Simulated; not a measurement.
# BiBa2Sb2, PBE: a self-consistent calculation at fixed positions

Program: an electronic-structure code (development build), plane waves with its own PAW datasets. The cell is disordered. It was generated, and needn't be a real material.

## Input

Lengths are in Å, energies in eV and positions fractional. Keys for the starting density, mixing and convergence are left out.

```yaml
crystal:
  lattice:
    - [5.019998, 0.36746, 0.278211]
    - [-0.072128, 6.503891, 0.355445]
    - [0.912374, -1.233524, 5.621235]
  atoms:
    - { symbol: Bi, position: [0.234847, 0.941589, 0.495248] }
    - { symbol: Ba, position: [0.634549, 0.12848, 0.860671] }
    - { symbol: Ba, position: [0.014492, 0.3864, 0.322582] }
    - { symbol: Sb, position: [0.796018, 0.86103, 0.258733] }
    - { symbol: Sb, position: [0.435714, 0.595408, 0.706978] }
kpoints:
  mp_grid: { grid: [4, 3, 3], shift: [0.0, 0.5, 0.0] }
magnetization:
  spin_polarized: false
scf:
  occupations: { method: fermi_dirac }
  lower_state_search: "off"
hamiltonian:
  pseudopotentials: { kind: paw }
  xc: pbe
basis:
  ecutwfc: 420
```

## Result

- Free energy: -37266.1050 eV per cell, -7453.2210 eV per atom (its zero depends on the PAW datasets)
- Energy extrapolated to zero smearing: -37266.0646 eV per cell
- Valence electrons: 65
- k-points at the start of the run: 19
- Spin: not polarised

Electrons near each atom are the smooth valence density's integral over a sphere (radii in Å: Bi 1.40, Ba 1.40, Sb 1.40). The spheres may overlap, only waves up to 11 Å⁻¹ are summed, and the values aren't ionic charges.

| Atom | Electrons |
|---|---|
| Bi 1 | 12.98 |
| Ba 2 | 7.43 |
| Ba 3 | 7.41 |
| Sb 4 | 13.19 |
| Sb 5 | 13.08 |

Long-wave Fourier components of the smooth valence density, as its integral over the cell times exp(-iG·r), in electrons:

| h k l | d, Å | Re | Im |
|---|---|---|---|
| 0 1 0 | 6.398 | 8.98 | 11.8 |
| 0 0 1 | 5.627 | -15.0 | -1.64 |
| 1 0 0 | 4.921 | -4.43 | -0.47 |
| 0 1 -1 | 4.652 | -6.06 | 2.79 |
| 1 0 1 | 4.155 | 8.04 | -6.95 |
| 1 1 0 | 4.102 | 5.45 | 0.10 |
| 0 1 1 | 3.897 | -1.04 | -16.0 |
| 1 -1 0 | 3.727 | 4.67 | 7.28 |
| 1 -1 1 | 3.562 | -2.70 | 0.70 |
| 1 1 1 | 3.413 | -0.17 | 29.7 |
| 1 0 -1 | 3.374 | -12.3 | 28.7 |
| 1 1 -1 | 3.225 | -8.81 | -5.77 |
| 0 2 0 | 3.199 | 8.58 | 5.88 |
| 0 2 -1 | 3.020 | -29.6 | -11.3 |

This state isn't known to be the ground state.
